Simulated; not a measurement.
# Se4Lu3Y, PBE: a self-consistent calculation at fixed positions

Program: an electronic-structure code (development build), plane waves with its own PAW datasets. The cell is a crystal's, with a point defect. It was generated, and needn't be a real material.

## Input

Lengths are in Å, energies in eV and positions fractional. Keys for the starting density, mixing and convergence are left out.

```yaml
crystal:
  lattice:
    - [-2.858822, -0.042006, 2.952746]
    - [2.770843, -5.613446, 2.948781]
    - [2.889235, 5.647825, 2.899147]
  atoms:
    - { symbol: Se, position: [0.017377, 0.246685, 0.754547] }
    - { symbol: Se, position: [0.005315, 0.754276, 0.248797] }
    - { symbol: Se, position: [0.491615, 0.249684, 0.251264] }
    - { symbol: Se, position: [0.492829, 0.745635, 0.757201] }
    - { symbol: Lu, position: [0.001452, 0.998216, 0.998931] }
    - { symbol: Lu, position: [0.994927, 0.502974, 0.489245] }
    - { symbol: Lu, position: [0.507263, 0.999493, 0.501331] }
    - { symbol: "Y", position: [0.503827, 0.492268, 0.995975] }
kpoints:
  mp_grid: { grid: [5, 3, 3], shift: [0.5, 0.5, 0.0] }
magnetization:
  spin_polarized: false
scf:
  occupations: { method: fermi_dirac, width: 0.0133 }
  lower_state_search: "off"
hamiltonian:
  pseudopotentials: { kind: paw }
  xc: pbe
basis:
  ecutwfc: 420
```

## Result

- Free energy: -69934.6975 eV per cell, -8741.8372 eV per atom (its zero depends on the PAW datasets)
- Energy extrapolated to zero smearing: -69934.6961 eV per cell
- Valence electrons: 150
- k-points at the start of the run: 23
- Spin: not polarised

Electrons near each atom are the smooth valence density's integral over a sphere (radii in Å: Se 1.40, Lu 1.40, Y 1.40). The spheres may overlap, only waves up to 11 Å⁻¹ are summed, and the values aren't ionic charges.

| Atom | Electrons |
|---|---|
| Se 1 | 15.20 |
| Se 2 | 15.21 |
| Se 3 | 15.20 |
| Se 4 | 15.19 |
| Lu 5 | 22.87 |
| Lu 6 | 22.84 |
| Lu 7 | 22.84 |
| Y 8 | 8.94 |

Long-wave Fourier components of the smooth valence density, as its integral over the cell times exp(-iG·r), in electrons:

| h k l | d, Å | Re | Im |
|---|---|---|---|
| 0 0 1 | 6.622 | -12.4 | -0.98 |
| 0 1 0 | 6.565 | 13.9 | 0.30 |
| 0 1 -1 | 5.630 | 13.3 | -1.30 |
| 1 0 0 | 4.107 | 12.8 | -1.56 |
| 0 1 1 | 4.067 | 12.8 | 0.87 |
| 1 1 0 | 3.544 | -12.6 | 0.78 |
| 1 0 1 | 3.513 | 13.3 | -3.05 |
| 1 0 -1 | 3.468 | 11.6 | -0.01 |
| 1 -1 0 | 3.423 | -10.5 | -0.94 |
| 0 1 -2 | 3.420 | 12.4 | 3.23 |
| 0 2 -1 | 3.396 | -14.8 | 2.33 |
| 1 1 -1 | 3.352 | 14.1 | -2.33 |
| 0 0 2 | 3.311 | 13.7 | 4.43 |
| 1 -1 1 | 3.285 | 13.7 | 2.23 |

This state isn't known to be the ground state.
